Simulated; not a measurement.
# Ag2TeS3Fe2, r2SCAN: a self-consistent calculation at fixed positions

Program: an electronic-structure code (development build), plane waves with its own PAW datasets. The cell is a crystal's, with a point defect. It was generated, and needn't be a real material.

## Input

Lengths are in Å, energies in eV and positions fractional. Keys for the starting density, mixing and convergence are left out.

```yaml
crystal:
  lattice:
    - [-0.019034, 5.966718, 0.060566]
    - [5.738784, -0.019034, -0.052512]
    - [2.907656, 2.918734, -5.445919]
  atoms:
    - { symbol: Ag, position: [0.986268, 0.98767, 0.014885] }
    - { symbol: Ag, position: [0.76661, 0.255714, 0.541071] }
    - { symbol: Te, position: [0.344266, 0.442864, 0.728815] }
    - { symbol: S, position: [0.599574, 0.152932, 0.176271] }
    - { symbol: S, position: [0.873114, 0.804478, 0.816803] }
    - { symbol: S, position: [0.159196, 0.659044, 0.235796] }
    - { symbol: Fe, position: [0.483955, 0.4822, 0.025733] }
    - { symbol: Fe, position: [0.254686, 0.770763, 0.485649] }
kpoints:
  mp_grid: { grid: [4, 4, 4], shift: [0.0, 0.0, 0.0] }
magnetization:
  spin_polarized: false
scf:
  occupations: { method: methfessel_paxton, width: 0.0175 }
  lower_state_search: "off"
hamiltonian:
  pseudopotentials: { kind: paw }
  xc: r2scan
total_charge: 2
basis:
  ecutwfc: 500
```

## Result

- Free energy: -33904.1743 eV per cell, -4238.0218 eV per atom (its zero depends on the PAW datasets)
- Energy extrapolated to zero smearing: -33904.1743 eV per cell
- Valence electrons: 102
- k-points at the start of the run: 36
- Spin: not polarised

Electrons near each atom are the smooth valence density's integral over a sphere (radii in Å: Ag 1.40, Te 1.40, S 1.32, Fe 1.40). The spheres may overlap, only waves up to 11 Å⁻¹ are summed, and the values aren't ionic charges.

| Atom | Electrons |
|---|---|
| Ag 1 | 18.08 |
| Ag 2 | 17.75 |
| Te 3 | 14.19 |
| S 4 | 5.33 |
| S 5 | 5.15 |
| S 6 | 5.19 |
| Fe 7 | 15.64 |
| Fe 8 | 15.65 |

Long-wave Fourier components of the smooth valence density, as its integral over the cell times exp(-iG·r), in electrons:

| h k l | d, Å | Re | Im |
|---|---|---|---|
| 0 0 1 | 5.448 | 2.93 | 7.71 |
| 1 0 0 | 5.278 | -1.73 | -6.46 |
| 1 0 1 | 5.189 | 2.78 | -0.38 |
| 0 1 1 | 5.115 | 10.7 | -7.40 |
| 0 1 0 | 5.040 | -6.93 | -2.89 |
| 1 -1 0 | 4.149 | 5.55 | 3.60 |
| 1 1 1 | 4.123 | -7.28 | 9.85 |
| 1 -1 -1 | 3.344 | 54.7 | -12.3 |
| 1 1 0 | 3.289 | 52.1 | 19.0 |
| 1 1 2 | 3.286 | 48.5 | -26.9 |
| 1 -1 1 | 3.259 | 42.2 | 8.75 |
| 1 0 -1 | 3.131 | 0.23 | 3.44 |
| 0 1 2 | 3.094 | -1.39 | 4.31 |
| 1 0 2 | 3.075 | 11.8 | 12.2 |

This state isn't known to be the ground state.
